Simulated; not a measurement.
# Sn2Ta2Na2, PBE: a self-consistent calculation at fixed positions

Program: an electronic-structure code (development build), plane waves with its own PAW datasets. The cell is a known structure type with other elements put in, at an estimated volume. It was generated, and needn't be a real material.

## Input

Lengths are in Å, energies in eV and positions fractional. Keys for the starting density, mixing and convergence are left out.

```yaml
crystal:
  lattice:
    - [4.346108, 0.0, 0.0]
    - [-2.173054, 3.763841, 0.0]
    - [0.0, 0.0, 9.774548]
  atoms:
    - { symbol: Sn, position: [0.3333, 0.6667, 0.25] }
    - { symbol: Sn, position: [0.6666, 0.3333, 0.75] }
    - { symbol: Ta, position: [0.3333, 0.6667, 0.75] }
    - { symbol: Ta, position: [0.6666, 0.3333, 0.25] }
    - { symbol: Na, position: [0.0, 0.0, 0.0] }
    - { symbol: Na, position: [0.0, 0.0, 0.5] }
kpoints:
  mp_grid: { grid: [5, 5, 2], shift: [0.0, 0.0, 0.0] }
magnetization:
  spin_polarized: false
scf:
  occupations: { method: fermi_dirac }
  lower_state_search: "off"
hamiltonian:
  pseudopotentials: { kind: paw }
  xc: pbe
basis:
  ecutwfc: 420
```

## Result

- Free energy: -34877.6442 eV per cell, -5812.9407 eV per atom (its zero depends on the PAW datasets)
- Energy extrapolated to zero smearing: -34877.4819 eV per cell
- Valence electrons: 72
- k-points at the start of the run: 18
- Spin: not polarised

Electrons near each atom are the smooth valence density's integral over a sphere (radii in Å: Sn 1.40, Ta 1.40, Na 1.40). The spheres may overlap, only waves up to 11 Å⁻¹ are summed, and the values aren't ionic charges.

| Atom | Electrons |
|---|---|
| Sn 1 | 12.81 |
| Sn 2 | 12.81 |
| Ta 3 | 11.30 |
| Ta 4 | 11.30 |
| Na 5 | 8.26 |
| Na 6 | 8.26 |

Long-wave Fourier components of the smooth valence density, as its integral over the cell times exp(-iG·r), in electrons:

| h k l | d, Å | Re | Im |
|---|---|---|---|
| 0 0 2 | 4.887 | -26.4 | 0.00 |
| 0 1 0 | 3.764 | -3.43 | 0.00 |
| 1 0 0 | 3.764 | -3.44 | -0.01 |
| 1 -1 0 | 3.764 | -3.44 | -0.01 |
| 0 1 1 | 3.512 | 2.76 | 0.00 |
| 0 1 -1 | 3.512 | -2.76 | 0.00 |
| 1 0 1 | 3.512 | -2.76 | 0.00 |
| 1 0 -1 | 3.512 | 2.76 | 0.00 |
| 1 -1 1 | 3.512 | 2.76 | 0.00 |
| 1 -1 -1 | 3.512 | -2.76 | 0.00 |
| 0 1 2 | 2.982 | 27.9 | 0.00 |
| 0 1 -2 | 2.982 | 27.9 | 0.00 |
| 1 0 2 | 2.982 | 27.9 | 0.00 |
| 1 0 -2 | 2.982 | 27.9 | 0.00 |

This state isn't known to be the ground state.
